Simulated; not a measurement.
# K2TeNb6, r2SCAN: a self-consistent calculation at fixed positions

Program: an electronic-structure code (development build), plane waves with its own PAW datasets. The cell is a known structure type with other elements put in, at an estimated volume. It was generated, and needn't be a real material.

## Input

Lengths are in Å, energies in eV and positions fractional. Keys for the starting density, mixing and convergence are left out.

```yaml
crystal:
  lattice:
    - [0.0, 4.80345835, 4.80345835]
    - [4.80345835, 0.0, 4.80345835]
    - [4.80345835, 4.80345835, 0.0]
  atoms:
    - { symbol: K, position: [0.25, 0.25, 0.25] }
    - { symbol: K, position: [0.75, 0.75, 0.75] }
    - { symbol: Te, position: [0.0, 0.0, 0.0] }
    - { symbol: Nb, position: [0.7532, 0.2468, 0.2468] }
    - { symbol: Nb, position: [0.2468, 0.7532, 0.2468] }
    - { symbol: Nb, position: [0.2468, 0.7532, 0.7532] }
    - { symbol: Nb, position: [0.7532, 0.2468, 0.7532] }
    - { symbol: Nb, position: [0.2468, 0.2468, 0.7532] }
    - { symbol: Nb, position: [0.7532, 0.7532, 0.2468] }
kpoints:
  mp_grid: { grid: [3, 3, 3], shift: [0.0, 0.0, 0.0] }
magnetization:
  spin_polarized: false
scf:
  occupations: { method: fermi_dirac }
  lower_state_search: "off"
hamiltonian:
  pseudopotentials: { kind: paw }
  xc: r2scan
basis:
  ecutwfc: 500
```

## Result

- Free energy: -37442.5822 eV per cell, -4160.2869 eV per atom (its zero depends on the PAW datasets)
- Energy extrapolated to zero smearing: -37442.3446 eV per cell
- Valence electrons: 112
- k-points at the start of the run: 4
- Spin: not polarised

Electrons near each atom are the smooth valence density's integral over a sphere (radii in Å: K 1.40, Te 1.40, Nb 1.40). The spheres may overlap, only waves up to 11 Å⁻¹ are summed, and the values aren't ionic charges.

| Atom | Electrons |
|---|---|
| K 1 | 7.99 |
| K 2 | 7.99 |
| Te 3 | 15.60 |
| Nb 4 | 11.26 |
| Nb 5 | 11.26 |
| Nb 6 | 11.26 |
| Nb 7 | 11.26 |
| Nb 8 | 11.26 |
| Nb 9 | 11.26 |

Long-wave Fourier components of the smooth valence density, as its integral over the cell times exp(-iG·r), in electrons:

| h k l | d, Å | Re | Im |
|---|---|---|---|
| 0 0 1 | 5.547 | 14.6 | 0.00 |
| 0 1 0 | 5.547 | 14.6 | 0.00 |
| 1 0 0 | 5.547 | 14.6 | 0.00 |
| 1 1 1 | 5.547 | 14.6 | 0.00 |
| 0 1 1 | 4.803 | 18.6 | 0.00 |
| 1 0 1 | 4.803 | 18.6 | 0.00 |
| 1 1 0 | 4.803 | 18.6 | 0.00 |
| 0 1 -1 | 3.397 | 6.37 | 0.00 |
| 1 0 -1 | 3.397 | 6.37 | 0.00 |
| 1 1 2 | 3.397 | 6.37 | 0.00 |
| 1 2 1 | 3.397 | 6.37 | 0.00 |
| 1 -1 0 | 3.397 | 6.37 | 0.00 |
| 2 1 1 | 3.397 | 6.37 | 0.00 |
| 0 1 2 | 2.897 | 8.76 | 0.00 |

This state isn't known to be the ground state.
